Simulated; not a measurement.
# SiCH6, PBE: a self-consistent calculation at fixed positions

Program: an electronic-structure code (development build), plane waves with its own PAW datasets. The system is an isolated atom, molecule or cluster in a periodic box.

## Input

Lengths are in Å, energies in eV and positions fractional. Keys for the starting density, mixing and convergence are left out.

```yaml
crystal:
  lattice:
    - [12.824275, 0.0, 0.0]
    - [0.0, 12.604627, 0.0]
    - [0.0, 0.0, 12.238452]
  atoms:
    - { symbol: Si, position: [0.445183095, 0.511330206, 0.489349204] }
    - { symbol: C, position: [0.586282014, 0.525420017, 0.473231664] }
    - { symbol: H, position: [0.387430783, 0.569174482, 0.405976069] }
    - { symbol: H, position: [0.406601261, 0.546051211, 0.594023931] }
    - { symbol: H, position: [0.412078946, 0.394182153, 0.475339649] }
    - { symbol: H, position: [0.612569217, 0.50254902, 0.558280067] }
    - { symbol: H, position: [0.60450857, 0.605817847, 0.457669914] }
    - { symbol: H, position: [0.607739915, 0.46517861, 0.413516515] }
kpoints:
  mp_grid: { grid: [1, 1, 1], shift: [0.0, 0.0, 0.0] }
magnetization:
  spin_polarized: false
scf:
  occupations: { method: fermi_dirac }
  lower_state_search: "off"
hamiltonian:
  pseudopotentials: { kind: paw }
  xc: pbe
basis:
  ecutwfc: 420
```

## Result

- Free energy: -982.6125 eV per cell, -122.8266 eV per atom (its zero depends on the PAW datasets)
- Energy extrapolated to zero smearing: -982.6125 eV per cell
- Valence electrons: 14
- k-points at the start of the run: 1
- Spin: not polarised

Electrons near each atom are the smooth valence density's integral over a sphere (radii in Å: Si 1.40, C 1.06, H 0.66). The spheres may overlap, only waves up to 11 Å⁻¹ are summed, and the values aren't ionic charges.

| Atom | Electrons |
|---|---|
| Si 1 | 4.25 |
| C 2 | 4.54 |
| H 3 | 0.75 |
| H 4 | 0.75 |
| H 5 | 0.70 |
| H 6 | 0.82 |
| H 7 | 0.90 |
| H 8 | 0.86 |

Long-wave Fourier components of the smooth valence density, as its integral over the cell times exp(-iG·r), in electrons:

| h k l | d, Å | Re | Im |
|---|---|---|---|
| 1 0 0 | 12.824 | -11.5 | 0.80 |
| 0 1 0 | 12.605 | -12.8 | 1.36 |
| 0 0 1 | 12.239 | -12.8 | -1.46 |
| 1 1 0 | 8.989 | 10.2 | -1.95 |
| 1 -1 0 | 8.989 | 10.9 | 0.20 |
| 1 0 1 | 8.854 | 10.8 | 0.28 |
| 1 0 -1 | 8.854 | 10.2 | -2.05 |
| 0 1 1 | 8.780 | 11.9 | 0.10 |
| 0 1 -1 | 8.780 | 11.6 | -2.48 |
| 1 1 1 | 7.245 | -9.65 | 0.92 |
| 1 1 -1 | 7.245 | -8.77 | 2.85 |
| 1 -1 1 | 7.245 | -10.3 | -1.08 |
| 1 -1 -1 | 7.245 | -9.81 | 1.09 |
| 2 0 0 | 6.412 | 5.41 | -1.15 |

This state isn't known to be the ground state.
